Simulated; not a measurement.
# N4P3, HSE06: a self-consistent calculation at fixed positions

Program: an electronic-structure code (development build), plane waves with its own PAW datasets. The cell is a crystal's, with a point defect. It was generated, and needn't be a real material.

## Input

Lengths are in Å, energies in eV and positions fractional. Keys for the starting density, mixing and convergence are left out.

```yaml
crystal:
  lattice:
    - [-0.032342, 2.528634, 0.083942]
    - [-0.11805, 0.141352, 4.375658]
    - [6.63296, 1.113985, -2.318523]
  atoms:
    - { symbol: "N", position: [0.104214, 0.981869, 0.780133] }
    - { symbol: "N", position: [0.832535, 0.170274, 0.206866] }
    - { symbol: "N", position: [0.504605, 0.518712, 0.018248] }
    - { symbol: P, position: [0.672332, 0.763511, 0.646348] }
    - { symbol: P, position: [0.26604, 0.112844, 0.352557] }
    - { symbol: P, position: [0.030495, 0.300303, 0.991706] }
    - { symbol: "N", position: [0.724451, 0.00266, 0.464428] }
kpoints:
  mp_grid: { grid: [5, 3, 2], shift: [0, 0, 0] }
magnetization:
  spin_polarized: false
scf:
  occupations: { method: fermi_dirac }
hamiltonian:
  pseudopotentials: { kind: paw }
  xc: hse06
basis:
  ecutwfc: 420
```

## Result

The hybrid ran on the mesh above. Its free energy and density were then corrected to a 7×5×3 mesh, by adding the change that a PBE run showed between the two meshes.

- Free energy: -3802.0660 eV per cell, -543.1523 eV per atom (its zero depends on the PAW datasets)
- Valence electrons: 35
- k-points at the start of the run: 16
- Spin: not polarised

Electrons near each atom are the smooth valence density's integral over a sphere (radii in Å: N 1.02, P 1.39). The spheres may overlap, only waves up to 11 Å⁻¹ are summed, and the values aren't ionic charges.

| Atom | Electrons |
|---|---|
| N 1 | 5.61 |
| N 2 | 5.35 |
| N 3 | 5.50 |
| P 4 | 6.15 |
| P 5 | 7.38 |
| P 6 | 7.87 |
| N 7 | 5.40 |

Long-wave Fourier components of the smooth valence density, as its integral over the cell times exp(-iG·r), in electrons:

| h k l | d, Å | Re | Im |
|---|---|---|---|
| 0 0 1 | 6.582 | 1.30 | -1.31 |
| 0 1 -1 | 4.208 | -1.61 | -3.52 |
| 0 1 0 | 4.080 | 7.21 | -4.28 |
| 0 0 2 | 3.291 | 1.31 | 0.33 |
| 0 1 -2 | 3.178 | -7.52 | -3.12 |
| 0 1 1 | 3.017 | -12.2 | -1.60 |
| 1 0 0 | 2.489 | 0.74 | 3.50 |
| 1 0 1 | 2.469 | 3.02 | -1.47 |
| 0 1 -3 | 2.308 | -8.24 | 3.91 |
| 1 1 0 | 2.249 | 5.73 | -0.49 |
| 1 0 -1 | 2.209 | -3.90 | -3.11 |
| 0 1 2 | 2.204 | -4.13 | 3.63 |
| 0 0 3 | 2.194 | -0.99 | -2.64 |
| 0 2 -1 | 2.182 | 2.99 | -2.36 |

This state isn't known to be the ground state.
